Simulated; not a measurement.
# NiMg15O16, PBE: a self-consistent calculation at fixed positions

Program: an electronic-structure code (development build), plane waves with its own PAW datasets. The cell is a crystal's, with a point defect. It was generated, and needn't be a real material.

## Input

Lengths are in Å, energies in eV and positions fractional. Keys for the starting density, mixing and convergence are left out.

```yaml
crystal:
  lattice:
    - [-4.20142677, 4.20142677, 4.20142677]
    - [4.20142677, -4.20142677, 4.20142677]
    - [4.20142677, 4.20142677, -4.20142677]
  atoms:
    - { symbol: Ni, position: [0.0, 0.0, 0.0], spin: 2.0 }
    - { symbol: Mg, position: [0.0, 0.25, 0.75] }
    - { symbol: Mg, position: [0.0, 0.5, 0.5] }
    - { symbol: Mg, position: [0.0, 0.75, 0.25] }
    - { symbol: Mg, position: [0.25, 0.0, 0.75] }
    - { symbol: Mg, position: [0.25, 0.25, 0.5] }
    - { symbol: Mg, position: [0.25, 0.5, 0.25] }
    - { symbol: Mg, position: [0.25, 0.75, 0.0] }
    - { symbol: Mg, position: [0.5, 0.0, 0.5] }
    - { symbol: Mg, position: [0.5, 0.25, 0.25] }
    - { symbol: Mg, position: [0.5, 0.5, 0.0] }
    - { symbol: Mg, position: [0.5, 0.75, 0.75] }
    - { symbol: Mg, position: [0.75, 0.0, 0.25] }
    - { symbol: Mg, position: [0.75, 0.25, 0.0] }
    - { symbol: Mg, position: [0.75, 0.5, 0.75] }
    - { symbol: Mg, position: [0.75, 0.75, 0.5] }
    - { symbol: O, position: [0.5, 0.5, 0.5] }
    - { symbol: O, position: [0.5, 0.75, 0.25] }
    - { symbol: O, position: [0.5, 0.0, 0.0] }
    - { symbol: O, position: [0.5, 0.25, 0.75] }
    - { symbol: O, position: [0.75, 0.5, 0.25] }
    - { symbol: O, position: [0.746754107, 0.746754107, 0.0] }
    - { symbol: O, position: [0.746754107, 0.0, 0.746754107] }
    - { symbol: O, position: [0.75, 0.25, 0.5] }
    - { symbol: O, position: [0.0, 0.5, 0.0] }
    - { symbol: O, position: [0.0, 0.746754107, 0.746754107] }
    - { symbol: O, position: [0.0, 0.0, 0.5] }
    - { symbol: O, position: [0.0, 0.253245893, 0.253245893] }
    - { symbol: O, position: [0.25, 0.5, 0.75] }
    - { symbol: O, position: [0.25, 0.75, 0.5] }
    - { symbol: O, position: [0.253245893, 0.0, 0.253245893] }
    - { symbol: O, position: [0.253245893, 0.253245893, 0.0] }
kpoints:
  mp_grid: { grid: [3, 3, 3], shift: [0.0, 0.0, 0.0] }
magnetization:
  spin_polarized: true
scf:
  occupations: { method: gaussian, width: 0.0102 }
hamiltonian:
  pseudopotentials: { kind: paw }
  xc: pbe
basis:
  ecutwfc: 420
```

## Result

- Free energy: -43817.8293 eV per cell, -1369.3072 eV per atom (its zero depends on the PAW datasets)
- Energy extrapolated to zero smearing: -43817.8293 eV per cell
- Valence electrons: 264
- k-points at the start of the run: 4
- Spin: collinear

Electrons near each atom are the smooth valence density's integral over a sphere (radii in Å: Ni 1.38, Mg 1.40, O 0.95). The spheres may overlap, only waves up to 11 Å⁻¹ are summed, and the values aren't ionic charges. The spin moments are the program's own, from other spheres that don't overlap.

| Atom | Electrons | Spin moment, μB |
|---|---|---|
| Ni 1 | 17.59 | 1.54 |
| Mg 2 | 9.75 | 0.00 |
| Mg 3 | 9.81 | 0.00 |
| Mg 4 | 9.75 | 0.00 |
| Mg 5 | 9.75 | 0.00 |
| Mg 6 | 9.75 | 0.00 |
| Mg 7 | 9.75 | 0.00 |
| Mg 8 | 9.75 | 0.00 |
| Mg 9 | 9.81 | 0.00 |
| Mg 10 | 9.75 | 0.00 |
| Mg 11 | 9.81 | 0.00 |
| Mg 12 | 9.75 | 0.00 |
| Mg 13 | 9.75 | 0.00 |
| Mg 14 | 9.75 | 0.00 |
| Mg 15 | 9.75 | 0.00 |
| Mg 16 | 9.75 | 0.00 |
| O 17 | 5.80 | 0.00 |
| O 18 | 5.80 | 0.00 |
| O 19 | 5.80 | 0.00 |
| O 20 | 5.80 | 0.00 |
| O 21 | 5.80 | 0.00 |
| O 22 | 5.78 | 0.06 |
| O 23 | 5.78 | 0.06 |
| O 24 | 5.80 | 0.00 |
| O 25 | 5.80 | 0.00 |
| O 26 | 5.78 | 0.06 |
| O 27 | 5.80 | 0.00 |
| O 28 | 5.78 | 0.06 |
| O 29 | 5.80 | 0.00 |
| O 30 | 5.80 | 0.00 |
| O 31 | 5.78 | 0.06 |
| O 32 | 5.78 | 0.06 |

Long-wave Fourier components of the smooth valence density, as its integral over the cell times exp(-iG·r), in electrons:

| h k l | d, Å | Re | Im |
|---|---|---|---|
| 0 0 1 | 5.942 | 7.12 | 0.00 |
| 0 1 0 | 5.942 | 7.12 | 0.00 |
| 0 1 -1 | 5.942 | 7.12 | 0.00 |
| 1 0 0 | 5.942 | 7.12 | 0.00 |
| 1 0 -1 | 5.942 | 7.12 | 0.00 |
| 1 -1 0 | 5.942 | 7.12 | 0.00 |
| 1 1 -1 | 4.201 | 7.14 | 0.00 |
| 1 -1 1 | 4.201 | 7.14 | 0.00 |
| 1 -1 -1 | 4.201 | 7.14 | 0.00 |
| 0 2 -1 | 3.430 | 6.39 | 0.00 |
| 1 1 0 | 3.430 | 6.39 | 0.00 |
| 1 1 -2 | 3.430 | 6.39 | 0.00 |
| 2 0 -1 | 3.430 | 6.39 | 0.00 |
| 2 -1 0 | 3.430 | 6.39 | 0.00 |

This state isn't known to be the ground state.
